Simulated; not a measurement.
# CH4, PBE: a self-consistent calculation at fixed positions

Program: an electronic-structure code (development build), plane waves with its own PAW datasets. The system is an isolated atom, molecule or cluster in a periodic box.

## Input

Lengths are in Å, energies in eV and positions fractional. Keys for the starting density, mixing and convergence are left out.

```yaml
crystal:
  lattice:
    - [10.691986, 0.0, 0.0]
    - [0.0, 10.426947, 0.0]
    - [0.0, 0.0, 10.520217]
  atoms:
    - { symbol: C, position: [0.476808984, 0.53904734, 0.509146377] }
    - { symbol: H, position: [0.586218423, 0.567004267, 0.520980956] }
    - { symbol: H, position: [0.497612208, 0.424299368, 0.523598486] }
    - { symbol: H, position: [0.413781577, 0.575700632, 0.579462376] }
    - { symbol: H, position: [0.464367501, 0.561808907, 0.420537624] }
kpoints:
  mp_grid: { grid: [1, 1, 1], shift: [0.0, 0.0, 0.0] }
magnetization:
  spin_polarized: false
scf:
  occupations: { method: fermi_dirac }
  lower_state_search: "off"
hamiltonian:
  pseudopotentials: { kind: paw }
  xc: pbe
basis:
  ecutwfc: 420
```

## Result

- Free energy: -314.7969 eV per cell, -62.9594 eV per atom (its zero depends on the PAW datasets)
- Energy extrapolated to zero smearing: -314.7969 eV per cell
- Valence electrons: 8
- k-points at the start of the run: 1
- Spin: not polarised

Electrons near each atom are the smooth valence density's integral over a sphere (radii in Å: C 1.06, H 0.66). The spheres may overlap, only waves up to 11 Å⁻¹ are summed, and the values aren't ionic charges.

| Atom | Electrons |
|---|---|
| C 1 | 4.50 |
| H 2 | 0.74 |
| H 3 | 0.73 |
| H 4 | 0.89 |
| H 5 | 1.04 |

Long-wave Fourier components of the smooth valence density, as its integral over the cell times exp(-iG·r), in electrons:

| h k l | d, Å | Re | Im |
|---|---|---|---|
| 1 0 0 | 10.692 | -7.36 | -0.79 |
| 0 0 1 | 10.520 | -7.43 | 0.49 |
| 0 1 0 | 10.427 | -7.19 | 1.68 |
| 1 0 1 | 7.499 | 6.94 | 0.28 |
| 1 0 -1 | 7.499 | 6.77 | 1.10 |
| 1 1 0 | 7.465 | 6.83 | -0.78 |
| 1 -1 0 | 7.465 | 6.44 | 2.21 |
| 0 1 1 | 7.406 | 6.61 | -1.95 |
| 0 1 -1 | 7.406 | 6.78 | -1.11 |
| 1 1 1 | 6.088 | -6.36 | 1.12 |
| 1 1 -1 | 6.088 | -6.33 | 0.35 |
| 1 -1 1 | 6.088 | -6.14 | -1.67 |
| 1 -1 -1 | 6.088 | -5.89 | -2.31 |
| 2 0 0 | 5.346 | 5.74 | 1.38 |

This state isn't known to be the ground state.
